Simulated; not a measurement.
# Pd4As4S4, PBEsol: a self-consistent calculation at fixed positions

Program: an electronic-structure code (development build), plane waves with its own PAW datasets. The cell is a slab in vacuum. It was generated, and needn't be a real material.

## Input

Lengths are in Å, energies in eV and positions fractional. Keys for the starting density, mixing and convergence are left out.

```yaml
crystal:
  lattice:
    - [5.814698, 0.0, 0.0]
    - [-0.041658, 8.225442, 0.0]
    - [0.0, 0.0, 12.681527]
  atoms:
    - { symbol: Pd, position: [0.985112, 0.567013, 0.297042] }
    - { symbol: Pd, position: [0.451598, 0.331527, 0.131342] }
    - { symbol: Pd, position: [0.998682, 0.061593, 0.276611] }
    - { symbol: Pd, position: [0.473309, 0.79724, 0.13201] }
    - { symbol: As, position: [0.598925, 0.564424, 0.037356] }
    - { symbol: As, position: [0.105452, 0.773546, 0.027513] }
    - { symbol: As, position: [0.383431, 0.678565, 0.276472] }
    - { symbol: As, position: [0.929588, 0.187977, 0.133166] }
    - { symbol: S, position: [0.391572, 0.023514, 0.215538] }
    - { symbol: S, position: [0.889852, 0.793587, 0.204679] }
    - { symbol: S, position: [0.616974, 0.466053, 0.285296] }
    - { symbol: S, position: [0.081826, 0.410596, 0.13553] }
kpoints:
  mp_grid: { grid: [3, 3, 1], shift: [0.0, 0.5, 0.0] }
magnetization:
  spin_polarized: false
scf:
  occupations: { method: fermi_dirac }
  lower_state_search: "off"
hamiltonian:
  pseudopotentials: { kind: paw }
  xc: pbesol
basis:
  ecutwfc: 420
```

## Result

- Free energy: -50413.2473 eV per cell, -4201.1039 eV per atom (its zero depends on the PAW datasets)
- Energy extrapolated to zero smearing: -50413.1396 eV per cell
- Valence electrons: 156
- k-points at the start of the run: 5
- Spin: not polarised

Electrons near each atom are the smooth valence density's integral over a sphere (radii in Å: Pd 1.40, As 1.40, S 1.32). The spheres may overlap, only waves up to 11 Å⁻¹ are summed, and the values aren't ionic charges.

| Atom | Electrons |
|---|---|
| Pd 1 | 17.45 |
| Pd 2 | 17.36 |
| Pd 3 | 17.42 |
| Pd 4 | 17.84 |
| As 5 | 13.90 |
| As 6 | 13.68 |
| As 7 | 14.40 |
| As 8 | 14.54 |
| S 9 | 5.35 |
| S 10 | 5.30 |
| S 11 | 5.42 |
| S 12 | 5.62 |

Long-wave Fourier components of the smooth valence density, as the integral over the cell of the density times exp(-iG·r), in electrons:

| h k l | d, Å | Re | Im |
|---|---|---|---|
| 0 0 1 | 12.681 | 57.0 | -112 |
| 0 1 0 | 8.225 | -17.7 | 21.3 |
| 0 1 1 | 6.901 | 2.13 | 15.7 |
| 0 1 -1 | 6.901 | -15.0 | -0.46 |
| 0 0 2 | 6.341 | -34.7 | -45.1 |
| 1 0 0 | 5.815 | 3.08 | -8.51 |
| 1 0 1 | 5.285 | -20.9 | -8.52 |
| 1 0 -1 | 5.285 | -7.73 | 3.15 |
| 0 1 2 | 5.022 | -15.3 | 2.16 |
| 0 1 -2 | 5.022 | 2.90 | 7.56 |
| 1 -1 0 | 4.759 | 7.93 | 6.92 |
| 1 1 0 | 4.737 | 31.1 | -16.6 |
| 1 -1 1 | 4.456 | 21.9 | -5.12 |
| 1 -1 -1 | 4.456 | -4.61 | 1.55 |

This state isn't known to be the ground state.
